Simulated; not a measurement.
# GeTe, revPBE: a self-consistent calculation at fixed positions

Program: an electronic-structure code (development build), plane waves with its own PAW datasets. The cell matches entry 1539475 of the Crystallography Open Database, at 1.022 times its volume per atom.

## Input

Lengths are in Å, energies in eV and positions fractional. Keys for the starting density, mixing and convergence are left out.

```yaml
crystal:
  lattice:
    - [0.0, 3.02827317, 3.02827317]
    - [3.02827317, 0.0, 3.02827317]
    - [3.02827317, 3.02827317, 0.0]
  atoms:
    - { symbol: Ge, position: [0.0, 0.0, 0.0] }
    - { symbol: Te, position: [0.5, 0.5, 0.5] }
kpoints:
  mp_grid: { grid: [5, 5, 5], shift: [0.0, 0.0, 0.0] }
magnetization:
  spin_polarized: false
scf:
  occupations: { method: methfessel_paxton, width: 0.0127 }
  lower_state_search: "off"
hamiltonian:
  pseudopotentials: { kind: paw }
  xc: revpbe
basis:
  ecutwfc: 420
```

## Result

- Free energy: -11285.4498 eV per cell, -5642.7249 eV per atom (its zero depends on the PAW datasets)
- Energy extrapolated to zero smearing: -11285.4498 eV per cell
- Valence electrons: 30
- k-points at the start of the run: 10
- Spin: not polarised

Electrons near each atom are the smooth valence density's integral over a sphere (radii in Å: Ge 1.40, Te 1.40). The spheres may overlap, only waves up to 11 Å⁻¹ are summed, and the values aren't ionic charges.

| Atom | Electrons |
|---|---|
| Ge 1 | 12.50 |
| Te 2 | 14.05 |

Long-wave Fourier components of the smooth valence density, as its integral over the cell times exp(-iG·r), in electrons:

| h k l | d, Å | Re | Im |
|---|---|---|---|
| 0 0 1 | 3.497 | -0.23 | 0.00 |
| 0 1 0 | 3.497 | -0.23 | 0.00 |
| 1 0 0 | 3.497 | -0.23 | 0.00 |
| 1 1 1 | 3.497 | -0.23 | 0.00 |
| 0 1 1 | 3.028 | 19.1 | 0.00 |
| 1 0 1 | 3.028 | 19.1 | 0.00 |
| 1 1 0 | 3.028 | 19.1 | 0.00 |
| 1 2 1 | 2.141 | 14.2 | 0.00 |
| 2 1 1 | 2.141 | 14.2 | 0.00 |
| 0 1 -1 | 2.141 | 14.2 | 0.00 |
| 1 0 -1 | 2.141 | 14.2 | 0.00 |
| 1 1 2 | 2.141 | 14.2 | 0.00 |
| 1 -1 0 | 2.141 | 14.2 | 0.00 |
| 0 1 2 | 1.826 | 1.53 | 0.00 |

This state isn't known to be the ground state.
